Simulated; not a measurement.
# Ho2Cs2Se6Zn2Si, revPBE: a self-consistent calculation at fixed positions

Program: an electronic-structure code (development build), plane waves with its own PAW datasets. The cell is a crystal's, with a point defect. It was generated, and needn't be a real material.

## Input

Lengths are in Å, energies in eV and positions fractional. Keys for the starting density, mixing and convergence are left out.

```yaml
crystal:
  lattice:
    - [4.342379, -0.02087, -0.027185]
    - [2.21117, -8.186876, 0.0066]
    - [0.071774, 0.027829, -11.317474]
  atoms:
    - { symbol: Ho, position: [0.040645, 0.016597, 0.984095] }
    - { symbol: Ho, position: [0.987557, 0.996402, 0.504091] }
    - { symbol: Cs, position: [0.730182, 0.493833, 0.743099] }
    - { symbol: Cs, position: [0.264223, 0.471836, 0.247725] }
    - { symbol: Se, position: [0.37059, 0.221548, 0.950678] }
    - { symbol: Se, position: [0.584374, 0.740423, 0.445601] }
    - { symbol: Se, position: [0.60785, 0.760052, 0.046135] }
    - { symbol: Se, position: [0.342453, 0.248878, 0.563738] }
    - { symbol: Se, position: [0.049663, 0.881663, 0.74569] }
    - { symbol: Se, position: [0.967445, 0.103055, 0.252441] }
    - { symbol: Zn, position: [0.447477, 0.093935, 0.770557] }
    - { symbol: Zn, position: [0.53963, 0.922316, 0.237131] }
    - { symbol: Si, position: [0.879514, 0.304116, 0.998861] }
kpoints:
  mp_grid: { grid: [4, 3, 2], shift: [0.0, 0.5, 0.5] }
magnetization:
  spin_polarized: false
scf:
  occupations: { method: fermi_dirac }
  lower_state_search: "off"
hamiltonian:
  pseudopotentials: { kind: paw }
  xc: revpbe
basis:
  ecutwfc: 420
```

## Result

- Free energy: -74139.9196 eV per cell, -5703.0707 eV per atom (its zero depends on the PAW datasets)
- Energy extrapolated to zero smearing: -74139.2455 eV per cell
- Valence electrons: 184
- k-points at the start of the run: 12
- Spin: not polarised

Electrons near each atom are the smooth valence density's integral over a sphere (radii in Å: Ho 1.40, Cs 1.40, Se 1.40, Zn 1.40, Si 1.40). The spheres may overlap, only waves up to 11 Å⁻¹ are summed, and the values aren't ionic charges.

| Atom | Electrons |
|---|---|
| Ho 1 | 19.21 |
| Ho 2 | 18.78 |
| Cs 3 | 6.70 |
| Cs 4 | 6.69 |
| Se 5 | 15.52 |
| Se 6 | 14.91 |
| Se 7 | 14.95 |
| Se 8 | 14.98 |
| Se 9 | 14.98 |
| Se 10 | 15.02 |
| Zn 11 | 11.18 |
| Zn 12 | 11.04 |
| Si 13 | 3.65 |

Long-wave Fourier components of the smooth valence density, as its integral over the cell times exp(-iG·r), in electrons:

| h k l | d, Å | Re | Im |
|---|---|---|---|
| 0 0 1 | 11.317 | 5.74 | 3.59 |
| 0 1 0 | 8.176 | 68.1 | -5.87 |
| 0 1 -1 | 6.643 | -6.25 | -7.27 |
| 0 1 1 | 6.612 | 15.5 | -4.01 |
| 0 0 2 | 5.658 | 21.3 | 1.75 |
| 0 1 -2 | 4.664 | 7.91 | -4.96 |
| 0 1 2 | 4.642 | 7.92 | 2.94 |
| 1 1 0 | 4.207 | 0.90 | -13.2 |
| 1 0 0 | 4.186 | 1.51 | -9.04 |
| 0 2 0 | 4.088 | 2.54 | -4.46 |
| 1 1 1 | 3.957 | -22.6 | -6.57 |
| 1 0 1 | 3.944 | 12.1 | 1.22 |
| 1 1 -1 | 3.929 | 11.5 | -6.90 |
| 1 0 -1 | 3.909 | -16.8 | -4.50 |

This state isn't known to be the ground state.
